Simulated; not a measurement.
# SiPb, HSE06: a self-consistent calculation at fixed positions

Program: an electronic-structure code (development build), plane waves with its own PAW datasets. The cell is a known structure type with other elements put in, at an estimated volume. It was generated, and needn't be a real material.

## Input

Lengths are in Å, energies in eV and positions fractional. Keys for the starting density, mixing and convergence are left out.

```yaml
crystal:
  lattice:
    - [0.0, 2.790339, 2.790339]
    - [2.790339, 0.0, 2.790339]
    - [2.790339, 2.790339, 0.0]
  atoms:
    - { symbol: Si, position: [0.0, 0.0, 0.0] }
    - { symbol: Pb, position: [0.25, 0.25, 0.25] }
kpoints:
  mp_grid: { grid: [3, 3, 3], shift: [0, 0, 0] }
magnetization:
  spin_polarized: false
scf:
  occupations: { method: cold, width: 0.0311 }
hamiltonian:
  pseudopotentials: { kind: paw }
  xc: hse06
basis:
  ecutwfc: 420
```

## Result

The hybrid ran on the mesh above. Its free energy and density were then corrected to a 6×6×6 mesh, by adding the change that a PBE run showed between the two meshes.

- Free energy: -12544.2851 eV per cell, -6272.1426 eV per atom (its zero depends on the PAW datasets)
- Valence electrons: 18
- k-points at the start of the run: 4
- Spin: not polarised

Electrons near each atom are the smooth valence density's integral over a sphere (radii in Å: Si 1.40, Pb 1.40). The spheres may overlap, only waves up to 11 Å⁻¹ are summed, and the values aren't ionic charges.

| Atom | Electrons |
|---|---|
| Si 1 | 3.89 |
| Pb 2 | 12.63 |

Long-wave Fourier components of the smooth valence density, as its integral over the cell times exp(-iG·r), in electrons:

| h k l | d, Å | Re | Im |
|---|---|---|---|
| 0 1 0 | 3.222 | 1.37 | -8.12 |
| 1 0 0 | 3.222 | 1.37 | -8.12 |
| 0 0 1 | 3.222 | 1.37 | -8.12 |
| 1 1 1 | 3.222 | 1.37 | 8.12 |
| 0 1 1 | 2.790 | -6.06 | 0.00 |
| 1 0 1 | 2.790 | -6.06 | 0.00 |
| 1 1 0 | 2.790 | -6.06 | 0.00 |
| 1 -1 0 | 1.973 | 4.12 | 0.00 |
| 0 1 -1 | 1.973 | 4.12 | 0.00 |
| 1 0 -1 | 1.973 | 4.12 | 0.00 |
| 1 2 1 | 1.973 | 4.12 | 0.00 |
| 2 1 1 | 1.973 | 4.12 | 0.00 |
| 1 1 2 | 1.973 | 4.12 | 0.00 |
| 1 -1 1 | 1.683 | -0.20 | -2.92 |

This state isn't known to be the ground state.
